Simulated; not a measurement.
# Nb4Cr4N4, PBE: a self-consistent calculation at fixed positions

Program: an electronic-structure code (development build), plane waves with its own PAW datasets. The cell is strained, with displaced atoms. It was generated, and needn't be a real material.

## Input

Lengths are in Å, energies in eV and positions fractional. Keys for the starting density, mixing and convergence are left out.

```yaml
crystal:
  lattice:
    - [4.354417, 0.031687, -0.039982]
    - [0.031687, 4.329568, -0.016415]
    - [-0.068706, -0.028208, 7.49689]
  atoms:
    - { symbol: Nb, position: [0.015552, 0.47712, 0.685121] }
    - { symbol: Nb, position: [0.511707, 0.00878, 0.684835] }
    - { symbol: Nb, position: [0.986621, 0.98028, 0.303823] }
    - { symbol: Nb, position: [0.484786, 0.518607, 0.336049] }
    - { symbol: Cr, position: [0.011792, 0.008222, 0.920466] }
    - { symbol: Cr, position: [0.500519, 0.516071, 0.93409] }
    - { symbol: Cr, position: [0.999494, 0.494481, 0.110826] }
    - { symbol: Cr, position: [0.50945, 0.999654, 0.083595] }
    - { symbol: "N", position: [0.98036, 0.993069, 0.615406] }
    - { symbol: "N", position: [0.502295, 0.486792, 0.628465] }
    - { symbol: "N", position: [0.940951, 0.504152, 0.376805] }
    - { symbol: "N", position: [0.516177, 0.000228, 0.370049] }
kpoints:
  mp_grid: { grid: [4, 4, 3], shift: [0.0, 0.0, 0.5] }
magnetization:
  spin_polarized: false
scf:
  occupations: { method: fermi_dirac }
  lower_state_search: "off"
hamiltonian:
  pseudopotentials: { kind: paw }
  xc: pbe
basis:
  ecutwfc: 420
```

## Result

- Free energy: -33263.2225 eV per cell, -2771.9352 eV per atom (its zero depends on the PAW datasets)
- Energy extrapolated to zero smearing: -33263.1238 eV per cell
- Valence electrons: 128
- k-points at the start of the run: 26
- Spin: not polarised

Electrons near each atom are the smooth valence density's integral over a sphere (radii in Å: Nb 1.40, Cr 1.40, N 1.02). The spheres may overlap, only waves up to 11 Å⁻¹ are summed, and the values aren't ionic charges.

| Atom | Electrons |
|---|---|
| Nb 1 | 11.54 |
| Nb 2 | 11.56 |
| Nb 3 | 11.70 |
| Nb 4 | 11.76 |
| Cr 5 | 13.66 |
| Cr 6 | 13.64 |
| Cr 7 | 13.90 |
| Cr 8 | 13.82 |
| N 9 | 4.94 |
| N 10 | 5.01 |
| N 11 | 5.06 |
| N 12 | 5.01 |

Long-wave Fourier components of the smooth valence density, as the integral over the cell of the density times exp(-iG·r), in electrons:

| h k l | d, Å | Re | Im |
|---|---|---|---|
| 0 0 1 | 7.496 | 12.5 | -3.21 |
| 1 0 0 | 4.354 | -0.27 | 2.10 |
| 0 1 0 | 4.329 | 0.16 | 0.52 |
| 1 0 -1 | 3.795 | -1.88 | -0.15 |
| 0 1 -1 | 3.761 | -1.13 | -1.28 |
| 0 0 2 | 3.748 | -1.43 | -2.50 |
| 0 1 1 | 3.737 | 5.22 | 1.44 |
| 1 0 1 | 3.735 | 1.72 | -2.96 |
| 1 1 0 | 3.092 | -0.01 | -0.11 |
| 1 -1 0 | 3.048 | 0.28 | 3.55 |
| 1 1 -1 | 2.877 | 0.21 | -6.34 |
| 1 0 -2 | 2.866 | -5.40 | 1.95 |
| 0 1 -2 | 2.844 | 2.87 | -0.11 |
| 1 1 1 | 2.840 | 1.34 | 1.89 |

This state isn't known to be the ground state. Spin polarisation was switched off, and a magnetic state may lie much lower.
